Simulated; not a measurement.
# Na2O2Hg, r2SCAN: a self-consistent calculation at fixed positions

Program: an electronic-structure code (development build), plane waves with its own PAW datasets. The cell is strained, with displaced atoms. It was generated, and needn't be a real material.

## Input

Lengths are in Å, energies in eV and positions fractional. Keys for the starting density, mixing and convergence are left out.

```yaml
crystal:
  lattice:
    - [-0.054521, 3.26435, -0.013646]
    - [3.327485, -0.054521, -0.021904]
    - [1.679137, 1.631489, -6.784787]
  atoms:
    - { symbol: Na, position: [0.326653, 0.320386, 0.334005] }
    - { symbol: Na, position: [0.686753, 0.6924, 0.679532] }
    - { symbol: O, position: [0.152902, 0.197213, 0.669054] }
    - { symbol: O, position: [0.82828, 0.8699, 0.293481] }
    - { symbol: Hg, position: [0.036346, 0.011462, 0.014887] }
kpoints:
  mp_grid: { grid: [6, 6, 3], shift: [0.0, 0.5, 0.5] }
magnetization:
  spin_polarized: false
scf:
  occupations: { method: fermi_dirac }
  lower_state_search: "off"
hamiltonian:
  pseudopotentials: { kind: paw }
  xc: r2scan
basis:
  ecutwfc: 500
```

## Result

- Free energy: -17941.9104 eV per cell, -3588.3821 eV per atom (its zero depends on the PAW datasets)
- Energy extrapolated to zero smearing: -17941.9100 eV per cell
- Valence electrons: 50
- k-points at the start of the run: 54
- Spin: not polarised

Electrons near each atom are the smooth valence density's integral over a sphere (radii in Å: Na 1.40, O 0.95, Hg 1.40). The spheres may overlap, only waves up to 11 Å⁻¹ are summed, and the values aren't ionic charges.

| Atom | Electrons |
|---|---|
| Na 1 | 8.53 |
| Na 2 | 8.51 |
| O 3 | 5.53 |
| O 4 | 5.68 |
| Hg 5 | 18.80 |

Long-wave Fourier components of the smooth valence density, as the integral over the cell of the density times exp(-iG·r), in electrons:

| h k l | d, Å | Re | Im |
|---|---|---|---|
| 0 0 1 | 6.766 | 5.65 | -1.78 |
| 0 0 2 | 3.383 | -1.36 | -3.50 |
| 0 1 1 | 3.240 | 10.0 | -1.98 |
| 0 1 0 | 3.220 | 12.5 | -1.78 |
| 1 0 1 | 3.178 | 9.62 | -2.45 |
| 1 0 0 | 3.166 | 11.8 | -2.43 |
| 0 1 2 | 2.694 | 15.3 | -4.65 |
| 0 1 -1 | 2.660 | 16.1 | 2.89 |
| 1 0 2 | 2.654 | 15.0 | -8.42 |
| 1 0 -1 | 2.633 | 15.5 | -1.04 |
| 1 -1 0 | 2.369 | 28.6 | 0.38 |
| 1 1 1 | 2.292 | 26.9 | -5.25 |
| 0 0 3 | 2.256 | 26.7 | -1.75 |
| 1 -1 -1 | 2.238 | 1.59 | -1.12 |

This state isn't known to be the ground state.
